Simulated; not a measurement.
# Pb2I2F2Hg, a composed functional: a self-consistent calculation at fixed positions

Program: an electronic-structure code (development build), plane waves with its own PAW datasets. The cell is a crystal's, with a point defect. It was generated, and needn't be a real material.

## Input

Lengths are in Å, energies in eV and positions fractional. Keys for the starting density, mixing and convergence are left out.

```yaml
crystal:
  lattice:
    - [4.401381, 0.070269, 0.007048]
    - [0.070269, 4.370962, 0.021579]
    - [0.014637, 0.044814, 9.230839]
  atoms:
    - { symbol: Pb, position: [0.241332, 0.232964, 0.141779] }
    - { symbol: Pb, position: [0.745892, 0.724253, 0.828897] }
    - { symbol: I, position: [0.231292, 0.242029, 0.662196] }
    - { symbol: I, position: [0.727091, 0.711259, 0.335559] }
    - { symbol: F, position: [0.80545, 0.267232, 0.006797] }
    - { symbol: F, position: [0.288997, 0.722491, 0.986381] }
    - { symbol: Hg, position: [0.985142, 0.779301, 0.59189] }
kpoints:
  mp_grid: { grid: [4, 4, 2], shift: [0.0, 0.5, 0.5] }
magnetization:
  spin_polarized: false
scf:
  occupations: { method: fermi_dirac }
  lower_state_search: "off"
hamiltonian:
  pseudopotentials: { kind: paw }
  xc: { exchange: { rpw86: 0.19, rpbe: 0.81 }, correlation: vwn5 }
total_charge: 2
basis:
  ecutwfc: 420
```

## Result

- Free energy: -54843.7952 eV per cell, -7834.8279 eV per atom (its zero depends on the PAW datasets)
- Energy extrapolated to zero smearing: -54843.7945 eV per cell
- Valence electrons: 94
- k-points at the start of the run: 16
- Spin: not polarised

Electrons near each atom are the smooth valence density's integral over a sphere (radii in Å: Pb 1.40, I 1.40, F 0.96, Hg 1.40). The spheres may overlap, only waves up to 11 Å⁻¹ are summed, and the values aren't ionic charges.

| Atom | Electrons |
|---|---|
| Pb 1 | 11.64 |
| Pb 2 | 11.79 |
| I 3 | 15.24 |
| I 4 | 15.03 |
| F 5 | 6.66 |
| F 6 | 6.64 |
| Hg 7 | 18.90 |

Long-wave Fourier components of the smooth valence density, as its integral over the cell times exp(-iG·r), in electrons:

| h k l | d, Å | Re | Im |
|---|---|---|---|
| 0 0 1 | 9.230 | -4.45 | 11.6 |
| 0 0 2 | 4.615 | -0.90 | -15.6 |
| 1 0 0 | 4.400 | 16.2 | 1.30 |
| 0 1 0 | 4.369 | -1.89 | 14.8 |
| 1 0 1 | 3.976 | -6.02 | 7.45 |
| 1 0 -1 | 3.967 | -17.0 | -12.8 |
| 0 1 1 | 3.964 | -6.26 | -11.1 |
| 0 1 -1 | 3.934 | 0.47 | -15.9 |
| 1 0 2 | 3.189 | -24.5 | -17.9 |
| 0 1 2 | 3.188 | -21.5 | -4.63 |
| 1 0 -2 | 3.180 | 36.2 | 12.8 |
| 0 1 -2 | 3.158 | 23.0 | 9.18 |
| 1 1 0 | 3.151 | -23.6 | 1.65 |
| 0 0 3 | 3.077 | 19.4 | 9.51 |

This state isn't known to be the ground state.
